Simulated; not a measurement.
# Ba2Sb2Li2, PBE with spin-orbit coupling: a self-consistent calculation at fixed positions

Program: an electronic-structure code (development build), plane waves with its own PAW datasets. The cell is strained, with displaced atoms. It was generated, and needn't be a real material.

## Input

Lengths are in Å, energies in eV and positions fractional. Keys for the starting density, mixing and convergence are left out.

```yaml
crystal:
  lattice:
    - [4.781479, 0.012232, -0.046566]
    - [-2.380146, 4.147458, 0.017886]
    - [-0.085694, -0.011469, 8.819702]
  atoms:
    - { symbol: Ba, position: [0.952278, 0.986272, 0.01342] }
    - { symbol: Ba, position: [0.977745, 0.059786, 0.4904] }
    - { symbol: Sb, position: [0.605839, 0.293794, 0.268268] }
    - { symbol: Sb, position: [0.277133, 0.661104, 0.762751] }
    - { symbol: Li, position: [0.299275, 0.575685, 0.232531] }
    - { symbol: Li, position: [0.636722, 0.352015, 0.777827] }
kpoints:
  mp_grid: { grid: [4, 4, 2], shift: [0.5, 0.0, 0.0] }
magnetization:
  noncollinear: true
  spin_orbit: true
scf:
  occupations: { method: fermi_dirac }
hamiltonian:
  pseudopotentials: { kind: paw_fr }
  xc: pbe
basis:
  ecutwfc: 420
```

## Result

- Free energy: -25296.7801 eV per cell, -4216.1300 eV per atom (its zero depends on the PAW datasets)
- Energy extrapolated to zero smearing: -25296.7787 eV per cell
- Valence electrons: 56
- k-points at the start of the run: 16
- Spin: spinor wavefunctions, with every site's spin moment under 0.01 μB

Electrons near each atom are the smooth valence density's integral over a sphere (radii in Å: Ba 1.40, Sb 1.40, Li 1.40). The spheres may overlap, only waves up to 11 Å⁻¹ are summed, and the values aren't ionic charges.

| Atom | Electrons |
|---|---|
| Ba 1 | 7.39 |
| Ba 2 | 7.40 |
| Sb 3 | 13.31 |
| Sb 4 | 13.23 |
| Li 5 | 2.82 |
| Li 6 | 2.72 |

Long-wave Fourier components of the smooth valence density, as the integral over the cell of the density times exp(-iG·r), in electrons:

| h k l | d, Å | Re | Im |
|---|---|---|---|
| 0 0 1 | 8.818 | 0.28 | -1.19 |
| 0 0 2 | 4.409 | -15.7 | 4.52 |
| 0 1 0 | 4.154 | -1.81 | -3.58 |
| 1 0 0 | 4.153 | -2.30 | -2.21 |
| 1 -1 0 | 4.135 | -3.48 | 0.90 |
| 1 0 -1 | 3.784 | -13.3 | -5.95 |
| 1 -1 -1 | 3.766 | 12.8 | 4.86 |
| 0 1 -1 | 3.761 | 16.4 | 6.70 |
| 0 1 1 | 3.754 | -16.8 | 1.09 |
| 1 0 1 | 3.731 | 13.8 | 4.32 |
| 1 -1 1 | 3.721 | -12.2 | -4.38 |
| 1 0 -2 | 3.051 | 17.5 | 7.59 |
| 1 -1 -2 | 3.040 | 15.2 | 6.74 |
| 0 1 -2 | 3.027 | 14.8 | 2.07 |

This state isn't known to be the ground state.
